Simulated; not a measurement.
# Tl2Mn2N6Li6, a composed functional: a self-consistent calculation at fixed positions

Program: an electronic-structure code (development build), plane waves with its own PAW datasets. The cell is a slab in vacuum. It was generated, and needn't be a real material.

## Input

Lengths are in Å, energies in eV and positions fractional. Keys for the starting density, mixing and convergence are left out.

```yaml
crystal:
  lattice:
    - [7.294761, 0.0, 0.0]
    - [2.252963, -5.349959, 0.0]
    - [0.0, 0.0, 17.49735]
  atoms:
    - { symbol: Tl, position: [0.961266, 0.567849, 0.047382] }
    - { symbol: Tl, position: [0.909843, 0.079159, 0.135498] }
    - { symbol: Mn, position: [0.044403, 0.451971, 0.23743], spin: 4.5 }
    - { symbol: Mn, position: [0.682089, 0.679528, 0.20798], spin: 4.5 }
    - { symbol: "N", position: [0.71052, 0.09578, 0.0167] }
    - { symbol: "N", position: [0.603466, 0.989492, 0.194205] }
    - { symbol: "N", position: [0.660229, 0.549773, 0.116974] }
    - { symbol: "N", position: [0.131732, 0.601701, 0.17175] }
    - { symbol: "N", position: [0.097344, 0.148437, 0.247908] }
    - { symbol: "N", position: [0.22239, 0.051989, 0.066367] }
    - { symbol: Li, position: [0.589274, 0.483452, 0.034114] }
    - { symbol: Li, position: [0.55827, 0.934721, 0.0944] }
    - { symbol: Li, position: [0.49137, 0.39726, 0.202579] }
    - { symbol: Li, position: [0.292626, 0.183883, 0.160191] }
    - { symbol: Li, position: [0.329959, 0.731734, 0.100388] }
    - { symbol: Li, position: [0.234748, 0.776372, 0.242827] }
kpoints:
  mp_grid: { grid: [3, 4, 1], shift: [0.0, 0.0, 0.0] }
magnetization:
  spin_polarized: true
scf:
  occupations: { method: fermi_dirac }
hamiltonian:
  pseudopotentials: { kind: paw }
  xc: { exchange: slater, correlation: pbe }
total_charge: 1
basis:
  ecutwfc: 420
```

## Result

- Free energy: -33116.6083 eV per cell, -2069.7880 eV per atom (its zero depends on the PAW datasets)
- Energy extrapolated to zero smearing: -33116.4904 eV per cell
- Valence electrons: 103
- k-points at the start of the run: 7
- Spin: collinear
- Total spin moment of the cell: about 2.9 μB

Electrons near each atom are the smooth valence density's integral over a sphere (radii in Å: Tl 1.40, Mn 1.40, N 1.02, Li 1.40). The spheres may overlap, only waves up to 11 Å⁻¹ are summed, and the values aren't ionic charges. The spin moments are the program's own, from other spheres that don't overlap.

| Atom | Electrons | Spin moment, μB |
|---|---|---|
| Tl 1 | 11.16 | 0.04 |
| Tl 2 | 11.19 | 0.01 |
| Mn 3 | 15.73 | 1.61 |
| Mn 4 | 15.45 | -1.55 |
| N 5 | 4.22 | 1.37 |
| N 6 | 4.79 | 0.09 |
| N 7 | 4.80 | 0.06 |
| N 8 | 4.81 | -0.06 |
| N 9 | 4.77 | -0.09 |
| N 10 | 4.40 | 0.66 |
| Li 11 | 3.72 | 0.00 |
| Li 12 | 3.64 | 0.01 |
| Li 13 | 2.78 | -0.01 |
| Li 14 | 3.46 | 0.01 |
| Li 15 | 3.40 | 0.01 |
| Li 16 | 3.15 | 0.01 |

Long-wave Fourier components of the smooth valence density, as its integral over the cell times exp(-iG·r), in electrons:

| h k l | d, Å | Re | Im |
|---|---|---|---|
| 0 0 1 | 17.497 | 52.7 | -73.8 |
| 0 0 2 | 8.749 | -22.5 | -55.2 |
| 1 0 0 | 6.723 | 19.5 | 12.8 |
| 1 0 1 | 6.276 | 14.3 | -3.59 |
| 1 0 -1 | 6.276 | 1.38 | 24.5 |
| 0 0 3 | 5.832 | -25.1 | 2.95 |
| 0 1 0 | 5.350 | -11.7 | 5.71 |
| 1 0 2 | 5.331 | 4.53 | -3.00 |
| 1 0 -2 | 5.331 | -14.4 | 8.60 |
| 1 1 0 | 5.309 | -19.8 | -11.0 |
| 0 1 1 | 5.116 | 3.35 | 13.6 |
| 0 1 -1 | 5.116 | -6.83 | -7.47 |
| 1 1 1 | 5.080 | -15.8 | 14.6 |
| 1 1 -1 | 5.080 | 6.43 | -19.2 |

This state isn't known to be the ground state.
